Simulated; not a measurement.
# ZrCsCl6, r2SCAN: a self-consistent calculation at fixed positions

Program: an electronic-structure code (development build), plane waves with its own PAW datasets. The cell is a crystal's, with a point defect. It was generated, and needn't be a real material.

## Input

Lengths are in Å, energies in eV and positions fractional. Keys for the starting density, mixing and convergence are left out.

```yaml
crystal:
  lattice:
    - [-0.118442, 5.12902, 5.083813]
    - [5.345234, -0.125281, 5.090652]
    - [5.363154, 5.153778, -0.143201]
  atoms:
    - { symbol: Zr, position: [0.966883, 0.030687, 0.985359] }
    - { symbol: Cs, position: [0.228034, 0.265895, 0.24215] }
    - { symbol: Cl, position: [0.774643, 0.24379, 0.213129] }
    - { symbol: Cl, position: [0.222005, 0.74508, 0.231401] }
    - { symbol: Cl, position: [0.246984, 0.759895, 0.78444] }
    - { symbol: Cl, position: [0.762833, 0.251766, 0.755958] }
    - { symbol: Cl, position: [0.214991, 0.256198, 0.737297] }
    - { symbol: Cl, position: [0.726443, 0.764934, 0.270185] }
kpoints:
  mp_grid: { grid: [3, 3, 3], shift: [0.5, 0.0, 0.5] }
magnetization:
  spin_polarized: false
scf:
  occupations: { method: gaussian, width: 0.0141 }
  lower_state_search: "off"
hamiltonian:
  pseudopotentials: { kind: paw }
  xc: r2scan
total_charge: -2
basis:
  ecutwfc: 500
```

## Result

- Free energy: -16391.6386 eV per cell, -2048.9548 eV per atom (its zero depends on the PAW datasets)
- Energy extrapolated to zero smearing: -16391.6376 eV per cell
- Valence electrons: 65
- k-points at the start of the run: 14
- Spin: not polarised

Electrons near each atom are the smooth valence density's integral over a sphere (radii in Å: Zr 1.40, Cs 1.40, Cl 1.28). The spheres may overlap, only waves up to 11 Å⁻¹ are summed, and the values aren't ionic charges.

| Atom | Electrons |
|---|---|
| Zr 1 | 10.27 |
| Cs 2 | 6.71 |
| Cl 3 | 6.34 |
| Cl 4 | 6.29 |
| Cl 5 | 6.29 |
| Cl 6 | 6.39 |
| Cl 7 | 6.32 |
| Cl 8 | 6.27 |

Long-wave Fourier components of the smooth valence density, as its integral over the cell times exp(-iG·r), in electrons:

| h k l | d, Å | Re | Im |
|---|---|---|---|
| 0 0 1 | 6.142 | 12.3 | -5.64 |
| 0 1 0 | 6.113 | 9.53 | -8.18 |
| 1 0 0 | 6.096 | 13.4 | -4.51 |
| 1 1 1 | 5.919 | 15.8 | 7.65 |
| 0 1 1 | 5.411 | 14.9 | -1.04 |
| 1 0 1 | 5.202 | 14.2 | 1.74 |
| 1 1 0 | 5.156 | 14.3 | -1.67 |
| 1 -1 0 | 3.787 | 1.58 | 6.43 |
| 1 0 -1 | 3.783 | 2.98 | 0.07 |
| 0 1 -1 | 3.717 | 1.91 | -2.23 |
| 1 1 2 | 3.714 | 3.08 | 2.02 |
| 1 2 1 | 3.685 | 2.38 | 0.74 |
| 2 1 1 | 3.609 | 2.82 | -1.68 |
| 1 -1 -1 | 3.269 | 2.21 | 5.48 |

This state isn't known to be the ground state.
